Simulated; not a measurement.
# Ba4Sb4Tl2, r2SCAN: a self-consistent calculation at fixed positions

Program: an electronic-structure code (development build), plane waves with its own PAW datasets. The cell is a known structure type with other elements put in, at an estimated volume, with no exact symmetry. It was generated, and needn't be a real material.

## Input

Lengths are in Å, energies in eV and positions fractional. Keys for the starting density, mixing and convergence are left out.

```yaml
crystal:
  lattice:
    - [0.01989509, 0.14593705, 7.21519021]
    - [7.52378734, -3.67167529, 3.55124505]
    - [7.36225668, 3.39575747, -3.51048911]
  atoms:
    - { symbol: Ba, position: [0.323998, 0.063917, 0.651431] }
    - { symbol: Ba, position: [0.689875, 0.953565, 0.311484] }
    - { symbol: Ba, position: [0.221415, 0.655853, 0.061849] }
    - { symbol: Ba, position: [0.817525, 0.336986, 0.949866] }
    - { symbol: Sb, position: [0.269664, 0.821339, 0.392613] }
    - { symbol: Sb, position: [0.697834, 0.161082, 0.612916] }
    - { symbol: Sb, position: [0.208173, 0.389256, 0.818233] }
    - { symbol: Sb, position: [0.791777, 0.579355, 0.201365] }
    - { symbol: Tl, position: [0.230965, 0.493268, 0.495376] }
    - { symbol: Tl, position: [0.777084, 0.494028, 0.519182] }
kpoints:
  mp_grid: { grid: [4, 3, 3], shift: [0.0, 0.0, 0.5] }
magnetization:
  spin_polarized: false
scf:
  occupations: { method: fermi_dirac }
  lower_state_search: "off"
hamiltonian:
  pseudopotentials: { kind: paw }
  xc: r2scan
basis:
  ecutwfc: 500
```

## Result

- Free energy: -72779.0679 eV per cell, -7277.9068 eV per atom (its zero depends on the PAW datasets)
- Energy extrapolated to zero smearing: -72779.0080 eV per cell
- Valence electrons: 126
- k-points at the start of the run: 19
- Spin: not polarised

Electrons near each atom are the smooth valence density's integral over a sphere (radii in Å: Ba 1.40, Sb 1.40, Tl 1.40). The spheres may overlap, only waves up to 11 Å⁻¹ are summed, and the values aren't ionic charges.

| Atom | Electrons |
|---|---|
| Ba 1 | 7.36 |
| Ba 2 | 7.34 |
| Ba 3 | 7.33 |
| Ba 4 | 7.34 |
| Sb 5 | 13.16 |
| Sb 6 | 13.17 |
| Sb 7 | 13.30 |
| Sb 8 | 13.29 |
| Tl 9 | 11.53 |
| Tl 10 | 11.54 |

Long-wave Fourier components of the smooth valence density, as its integral over the cell times exp(-iG·r), in electrons:

| h k l | d, Å | Re | Im |
|---|---|---|---|
| 0 1 1 | 7.439 | 28.5 | 0.20 |
| 0 1 0 | 6.584 | -25.3 | -3.35 |
| 1 1 0 | 6.506 | -4.43 | 1.13 |
| 1 0 -1 | 6.471 | -1.77 | 1.84 |
| 0 0 1 | 6.389 | -26.1 | -0.57 |
| 1 0 0 | 5.206 | 2.35 | -0.87 |
| 1 1 -1 | 4.994 | 6.61 | 1.32 |
| 1 -1 -1 | 4.312 | 24.8 | 2.70 |
| 1 1 1 | 4.220 | -18.4 | -5.14 |
| 1 2 0 | 4.207 | 25.2 | 11.4 |
| 0 2 1 | 4.160 | -18.6 | -0.89 |
| 1 2 1 | 4.099 | -5.72 | -0.16 |
| 1 0 -2 | 4.087 | -21.7 | -8.66 |
| 1 -1 -2 | 4.073 | -1.48 | -1.97 |

This state isn't known to be the ground state.
